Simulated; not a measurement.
# O10Sr2CsTa3, r2SCAN: a self-consistent calculation at fixed positions

Program: an electronic-structure code (development build), plane waves with its own PAW datasets. The cell is strained, with displaced atoms. It was generated, and needn't be a real material.

## Input

Lengths are in Å, energies in eV and positions fractional. Keys for the starting density, mixing and convergence are left out.

```yaml
crystal:
  lattice:
    - [3.96276366, 0.02865583, 0.0117992]
    - [0.02865583, 3.95521465, 0.0154451]
    - [0.04701491, 0.06154232, 15.85766156]
  atoms:
    - { symbol: O, position: [0.00939402, 0.5102948, 0.26166621] }
    - { symbol: O, position: [0.48503769, 0.03287213, 0.26004883] }
    - { symbol: O, position: [0.02988023, 0.50215519, 0.74243654] }
    - { symbol: O, position: [0.48612382, 0.02644607, 0.73845294] }
    - { symbol: Sr, position: [0.50077211, 0.49015844, 0.14441818] }
    - { symbol: Sr, position: [0.48345654, 0.48238395, 0.85955224] }
    - { symbol: O, position: [0.00951991, 0.99082078, 0.40046248] }
    - { symbol: O, position: [0.98475266, 0.01662523, 0.60179934] }
    - { symbol: Cs, position: [0.49272388, 0.4830269, 0.49168098] }
    - { symbol: Ta, position: [0.99854978, 0.01309245, 0.28015609] }
    - { symbol: Ta, position: [0.00686476, 0.020208, 0.71790253] }
    - { symbol: O, position: [0.01165833, 0.00636522, 0.1274442] }
    - { symbol: O, position: [0.980291, 0.00051826, 0.8745271] }
    - { symbol: O, position: [0.97784639, 0.50772083, 0.00407511] }
    - { symbol: O, position: [0.50784434, 0.0125935, 0.00260399] }
    - { symbol: Ta, position: [0.01466381, 0.98533737, 0.0041901] }
kpoints:
  mp_grid: { grid: [5, 5, 2], shift: [0.0, 0.0, 0.5] }
magnetization:
  spin_polarized: false
scf:
  occupations: { method: methfessel_paxton, width: 0.0302 }
  lower_state_search: "off"
hamiltonian:
  pseudopotentials: { kind: paw }
  xc: r2scan
basis:
  ecutwfc: 500
```

## Result

- Free energy: -48338.7782 eV per cell, -3021.1736 eV per atom (its zero depends on the PAW datasets)
- Energy extrapolated to zero smearing: -48338.7782 eV per cell
- Valence electrons: 128
- k-points at the start of the run: 25
- Spin: not polarised

Electrons near each atom are the smooth valence density's integral over a sphere (radii in Å: O 0.95, Sr 1.40, Cs 1.40, Ta 1.40). The spheres may overlap, only waves up to 11 Å⁻¹ are summed, and the values aren't ionic charges.

| Atom | Electrons |
|---|---|
| O 1 | 5.81 |
| O 2 | 5.82 |
| O 3 | 5.81 |
| O 4 | 5.81 |
| Sr 5 | 8.01 |
| Sr 6 | 8.00 |
| O 7 | 5.63 |
| O 8 | 5.68 |
| Cs 9 | 6.69 |
| Ta 10 | 11.68 |
| Ta 11 | 11.80 |
| O 12 | 5.76 |
| O 13 | 5.70 |
| O 14 | 5.84 |
| O 15 | 5.83 |
| Ta 16 | 11.91 |

Long-wave Fourier components of the smooth valence density, as the integral over the cell of the density times exp(-iG·r), in electrons:

| h k l | d, Å | Re | Im |
|---|---|---|---|
| 0 0 1 | 15.857 | 20.1 | -1.14 |
| 0 0 2 | 7.928 | -14.2 | -0.31 |
| 0 0 3 | 5.286 | 12.4 | -1.72 |
| 0 0 4 | 3.964 | 24.8 | 0.23 |
| 1 0 0 | 3.962 | 28.7 | -2.68 |
| 0 1 0 | 3.955 | 28.6 | -4.66 |
| 1 0 1 | 3.849 | 1.22 | 0.27 |
| 0 1 1 | 3.844 | 1.83 | 1.04 |
| 1 0 -1 | 3.839 | 0.57 | 0.29 |
| 0 1 -1 | 3.830 | -0.17 | 0.73 |
| 1 0 2 | 3.553 | -4.99 | 1.81 |
| 0 1 2 | 3.550 | -5.66 | 1.91 |
| 1 0 -2 | 3.536 | -5.30 | 3.39 |
| 0 1 -2 | 3.528 | -4.05 | 4.47 |

This state isn't known to be the ground state.
